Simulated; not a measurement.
# O6Tl6F2C2, a composed functional: a self-consistent calculation at fixed positions

Program: an electronic-structure code (development build), plane waves with its own PAW datasets. The cell matches entry 2106817 of the Crystallography Open Database, at 1.038 times its volume per atom.

## Input

Lengths are in Å, energies in eV and positions fractional. Keys for the starting density, mixing and convergence are left out.

```yaml
crystal:
  lattice:
    - [3.854286, 6.495179, 0.0]
    - [-3.749993, 6.495179, 0.0]
    - [0.0, 0.0, 6.145189]
  atoms:
    - { symbol: O, position: [0.6764, 0.5051, 0.25] }
    - { symbol: O, position: [0.3236, 0.4949, 0.75] }
    - { symbol: O, position: [0.8114, 0.1746, 0.25] }
    - { symbol: O, position: [0.1886, 0.8254, 0.75] }
    - { symbol: O, position: [0.0142, 0.3028, 0.25] }
    - { symbol: O, position: [0.9858, 0.6972, 0.75] }
    - { symbol: Tl, position: [0.25, 0.908, 0.25] }
    - { symbol: Tl, position: [0.75, 0.092, 0.75] }
    - { symbol: Tl, position: [0.8417, 0.7471, 0.25] }
    - { symbol: Tl, position: [0.1583, 0.2529, 0.75] }
    - { symbol: F, position: [0.5, 0.0, 0.0] }
    - { symbol: F, position: [0.5, 0.0, 0.5] }
    - { symbol: C, position: [0.8303, 0.3271, 0.25] }
    - { symbol: C, position: [0.1697, 0.6729, 0.75] }
    - { symbol: Tl, position: [0.4074, 0.3437, 0.25] }
    - { symbol: Tl, position: [0.5926, 0.6563, 0.75] }
kpoints:
  mp_grid: { grid: [3, 3, 3], shift: [0.0, 0.0, 0.5] }
magnetization:
  spin_polarized: false
scf:
  occupations: { method: fermi_dirac }
  lower_state_search: "off"
hamiltonian:
  pseudopotentials: { kind: paw }
  xc: { exchange: r2scan, correlation: pbe }
basis:
  ecutwfc: 500
```

## Result

- Free energy: -74274.9086 eV per cell, -4642.1818 eV per atom (its zero depends on the PAW datasets)
- Energy extrapolated to zero smearing: -74274.9086 eV per cell
- Valence electrons: 136
- k-points at the start of the run: 10
- Spin: not polarised

Electrons near each atom are the smooth valence density's integral over a sphere (radii in Å: O 0.95, Tl 1.40, F 0.96, C 1.06). The spheres may overlap, only waves up to 11 Å⁻¹ are summed, and the values aren't ionic charges.

| Atom | Electrons |
|---|---|
| O 1 | 5.99 |
| O 2 | 5.99 |
| O 3 | 6.07 |
| O 4 | 6.07 |
| O 5 | 5.93 |
| O 6 | 5.93 |
| Tl 7 | 11.11 |
| Tl 8 | 11.11 |
| Tl 9 | 11.11 |
| Tl 10 | 11.11 |
| F 11 | 6.68 |
| F 12 | 6.68 |
| C 13 | 6.24 |
| C 14 | 6.24 |
| Tl 15 | 11.11 |
| Tl 16 | 11.11 |

Long-wave Fourier components of the smooth valence density, as its integral over the cell times exp(-iG·r), in electrons:

| h k l | d, Å | Re | Im |
|---|---|---|---|
| 1 0 0 | 6.585 | -6.04 | 0.00 |
| 0 1 0 | 6.540 | 6.22 | 0.00 |
| 1 1 0 | 6.495 | -4.84 | 0.00 |
| 1 0 1 | 4.493 | 9.98 | 0.00 |
| 1 0 -1 | 4.493 | -9.98 | 0.00 |
| 0 1 1 | 4.478 | -10.7 | 0.00 |
| 0 1 -1 | 4.478 | 10.7 | 0.00 |
| 1 1 1 | 4.464 | -10.1 | 0.00 |
| 1 1 -1 | 4.464 | 10.1 | 0.00 |
| 1 -1 0 | 3.802 | -0.93 | 0.00 |
| 2 1 0 | 3.776 | 1.10 | 0.00 |
| 1 2 0 | 3.750 | -2.22 | 0.00 |
| 2 0 0 | 3.293 | -9.11 | 0.00 |
| 0 2 0 | 3.270 | -9.11 | 0.00 |

This state isn't known to be the ground state.
